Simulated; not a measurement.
# Fe4Er2, BLYP: a self-consistent calculation at fixed positions

Program: an electronic-structure code (development build), plane waves with its own PAW datasets. The cell is disordered. It was generated, and needn't be a real material.

## Input

Lengths are in Å, energies in eV and positions fractional. Keys for the starting density, mixing and convergence are left out.

```yaml
crystal:
  lattice:
    - [4.60011, -1.30838, -0.540943]
    - [0.260243, 4.442966, -0.287454]
    - [0.594108, -0.926951, 5.016689]
  atoms:
    - { symbol: Fe, position: [0.151476, 0.41302, 0.718215] }
    - { symbol: Fe, position: [0.879777, 0.564416, 0.421195] }
    - { symbol: Fe, position: [0.628761, 0.573495, 0.857582] }
    - { symbol: Fe, position: [0.649158, 0.165812, 0.070327] }
    - { symbol: Er, position: [0.470273, 0.965296, 0.559566] }
    - { symbol: Er, position: [0.104815, 0.936921, 0.092472] }
kpoints:
  mp_grid: { grid: [4, 4, 4], shift: [0.5, 0.0, 0.5] }
magnetization:
  spin_polarized: false
scf:
  occupations: { method: methfessel_paxton, width: 0.2762 }
  lower_state_search: "off"
hamiltonian:
  pseudopotentials: { kind: paw }
  xc: blyp
basis:
  ecutwfc: 420
```

## Result

- Free energy: -42166.5501 eV per cell, -7027.7583 eV per atom (its zero depends on the PAW datasets)
- Energy extrapolated to zero smearing: -42166.5177 eV per cell
- Valence electrons: 108
- k-points at the start of the run: 32
- Spin: not polarised

Electrons near each atom are the smooth valence density's integral over a sphere (radii in Å: Fe 1.40, Er 1.40). The spheres may overlap, only waves up to 11 Å⁻¹ are summed, and the values aren't ionic charges.

| Atom | Electrons |
|---|---|
| Fe 1 | 15.68 |
| Fe 2 | 15.70 |
| Fe 3 | 15.84 |
| Fe 4 | 15.86 |
| Er 5 | 20.24 |
| Er 6 | 20.32 |

Long-wave Fourier components of the smooth valence density, as its integral over the cell times exp(-iG·r), in electrons:

| h k l | d, Å | Re | Im |
|---|---|---|---|
| 0 0 1 | 4.991 | 4.60 | 8.66 |
| 1 0 0 | 4.708 | -3.15 | 4.90 |
| 0 1 0 | 4.245 | 4.11 | 3.23 |
| 0 1 -1 | 3.680 | 7.03 | 11.7 |
| 1 -1 0 | 3.527 | -14.7 | -18.0 |
| 1 0 1 | 3.426 | 10.5 | -9.51 |
| 1 0 -1 | 3.423 | -3.27 | 17.1 |
| 1 -1 1 | 3.183 | -0.63 | -2.31 |
| 0 1 1 | 2.918 | 9.58 | -23.6 |
| 1 1 0 | 2.877 | -12.3 | -8.97 |
| 1 1 -1 | 2.680 | 32.7 | 22.7 |
| 1 -1 -1 | 2.650 | 37.6 | -11.9 |
| 0 0 2 | 2.495 | 14.8 | -13.8 |
| 0 1 -2 | 2.408 | 31.2 | 39.8 |

This state isn't known to be the ground state.
